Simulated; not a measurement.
# H8Li2B2, a composed functional: a self-consistent calculation at fixed positions

Program: an electronic-structure code (development build), plane waves with its own PAW datasets. The cell is strained, with displaced atoms. It was generated, and needn't be a real material.

## Input

Lengths are in Å, energies in eV and positions fractional. Keys for the starting density, mixing and convergence are left out.

```yaml
crystal:
  lattice:
    - [-6.71638, -0.004896, -0.126614]
    - [0.04993, -2.66643, 2.607595]
    - [0.053959, 2.717661, 2.658972]
  atoms:
    - { symbol: H, position: [0.748141, 0.21032, 0.783327] }
    - { symbol: H, position: [0.271453, 0.741929, 0.245058] }
    - { symbol: Li, position: [0.985946, 0.969189, 0.979125] }
    - { symbol: Li, position: [0.496919, 0.012093, 0.025958] }
    - { symbol: B, position: [0.741918, 0.997742, 0.470785] }
    - { symbol: B, position: [0.24197, 0.469092, 0.005065] }
    - { symbol: H, position: [0.896305, 0.852224, 0.474909] }
    - { symbol: H, position: [0.10157, 0.483526, 0.85792] }
    - { symbol: H, position: [0.600473, 0.830136, 0.476914] }
    - { symbol: H, position: [0.419066, 0.49516, 0.817754] }
    - { symbol: H, position: [0.746393, 0.251278, 0.209195] }
    - { symbol: H, position: [0.267989, 0.230373, 0.27909] }
kpoints:
  mp_grid: { grid: [3, 5, 5], shift: [0.0, 0.0, 0.0] }
magnetization:
  spin_polarized: false
scf:
  occupations: { method: fermi_dirac }
  lower_state_search: "off"
hamiltonian:
  pseudopotentials: { kind: paw }
  xc: { exchange: { pbe: 0.48, slater: 0.52 }, correlation: lyp }
basis:
  ecutwfc: 420
```

## Result

- Free energy: -829.3633 eV per cell, -69.1136 eV per atom (its zero depends on the PAW datasets)
- Energy extrapolated to zero smearing: -829.3633 eV per cell
- Valence electrons: 20
- k-points at the start of the run: 38
- Spin: not polarised

Electrons near each atom are the smooth valence density's integral over a sphere (radii in Å: H 0.66, Li 1.40, B 1.15). The spheres may overlap, only waves up to 11 Å⁻¹ are summed, and the values aren't ionic charges.

| Atom | Electrons |
|---|---|
| H 1 | 0.68 |
| H 2 | 0.69 |
| Li 3 | 2.69 |
| Li 4 | 2.84 |
| B 5 | 3.44 |
| B 6 | 3.31 |
| H 7 | 0.80 |
| H 8 | 0.87 |
| H 9 | 0.84 |
| H 10 | 0.66 |
| H 11 | 0.68 |
| H 12 | 0.66 |

Long-wave Fourier components of the smooth valence density, as its integral over the cell times exp(-iG·r), in electrons:

| h k l | d, Å | Re | Im |
|---|---|---|---|
| 1 0 0 | 6.713 | -0.38 | 0.29 |
| 0 0 1 | 3.800 | 3.58 | -1.01 |
| 0 1 0 | 3.728 | 3.62 | -0.46 |
| 2 0 0 | 3.356 | -1.41 | 0.31 |
| 1 0 -1 | 3.348 | 0.72 | -4.81 |
| 1 -1 0 | 3.296 | -0.41 | 4.43 |
| 1 0 1 | 3.267 | -0.22 | -3.40 |
| 1 1 0 | 3.223 | 0.21 | 5.13 |
| 0 1 -1 | 2.692 | -0.35 | -0.01 |
| 0 1 1 | 2.631 | 0.14 | -2.55 |
| 2 0 -1 | 2.552 | 2.86 | -1.48 |
| 2 -1 0 | 2.528 | 2.93 | -1.23 |
| 1 1 -1 | 2.499 | 1.07 | -0.06 |
| 1 -1 1 | 2.498 | -1.39 | 0.18 |

This state isn't known to be the ground state.
